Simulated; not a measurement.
# Cu2F4, r2SCAN: a self-consistent calculation at fixed positions

Program: an electronic-structure code (development build), plane waves with its own PAW datasets. The cell matches entry 1533167 of the Crystallography Open Database, at 1.047 times its volume per atom.

## Input

Lengths are in Å, energies in eV and positions fractional. Keys for the starting density, mixing and convergence are left out.

```yaml
crystal:
  lattice:
    - [3.359579, 0.0, 0.0]
    - [0.0, 4.638839, 0.0]
    - [0.546782, 0.0, 4.660992]
  atoms:
    - { symbol: Cu, position: [0.0, 0.0, 0.0] }
    - { symbol: Cu, position: [0.5, 0.5, 0.5] }
    - { symbol: F, position: [0.9607, 0.2968, 0.2951] }
    - { symbol: F, position: [0.5393, 0.7968, 0.2049] }
    - { symbol: F, position: [0.0393, 0.7032, 0.7049] }
    - { symbol: F, position: [0.4607, 0.2032, 0.7951] }
kpoints:
  mp_grid: { grid: [5, 4, 4], shift: [0.0, 0.5, 0.5] }
magnetization:
  spin_polarized: false
scf:
  occupations: { method: fermi_dirac }
  lower_state_search: "off"
hamiltonian:
  pseudopotentials: { kind: paw }
  xc: r2scan
basis:
  ecutwfc: 500
```

## Result

- Free energy: -16500.0495 eV per cell, -2750.0082 eV per atom (its zero depends on the PAW datasets)
- Energy extrapolated to zero smearing: -16499.9815 eV per cell
- Valence electrons: 66
- k-points at the start of the run: 20
- Spin: not polarised

Electrons near each atom are the smooth valence density's integral over a sphere (radii in Å: Cu 1.40, F 0.96). The spheres may overlap, only waves up to 11 Å⁻¹ are summed, and the values aren't ionic charges.

| Atom | Electrons |
|---|---|
| Cu 1 | 18.62 |
| Cu 2 | 18.62 |
| F 3 | 6.71 |
| F 4 | 6.71 |
| F 5 | 6.71 |
| F 6 | 6.71 |

Long-wave Fourier components of the smooth valence density, as its integral over the cell times exp(-iG·r), in electrons:

| h k l | d, Å | Re | Im |
|---|---|---|---|
| 0 1 1 | 3.288 | 31.6 | 0.00 |
| 0 1 -1 | 3.288 | 31.6 | 0.00 |
| 1 0 1 | 2.876 | 27.5 | 0.00 |
| 1 1 0 | 2.709 | 21.7 | 0.00 |
| 1 -1 0 | 2.709 | 21.7 | 0.00 |
| 1 0 -1 | 2.575 | 16.8 | 0.00 |
| 1 1 1 | 2.445 | -18.3 | 0.00 |
| 1 -1 1 | 2.445 | 18.3 | 0.00 |
| 0 0 2 | 2.330 | 9.85 | 0.00 |
| 0 2 0 | 2.319 | 10.1 | 0.00 |
| 1 1 -1 | 2.251 | 14.8 | 0.00 |
| 1 -1 -1 | 2.251 | -14.8 | 0.00 |
| 0 1 2 | 2.083 | 8.62 | 0.00 |
| 0 1 -2 | 2.083 | -8.62 | 0.00 |

This state isn't known to be the ground state.
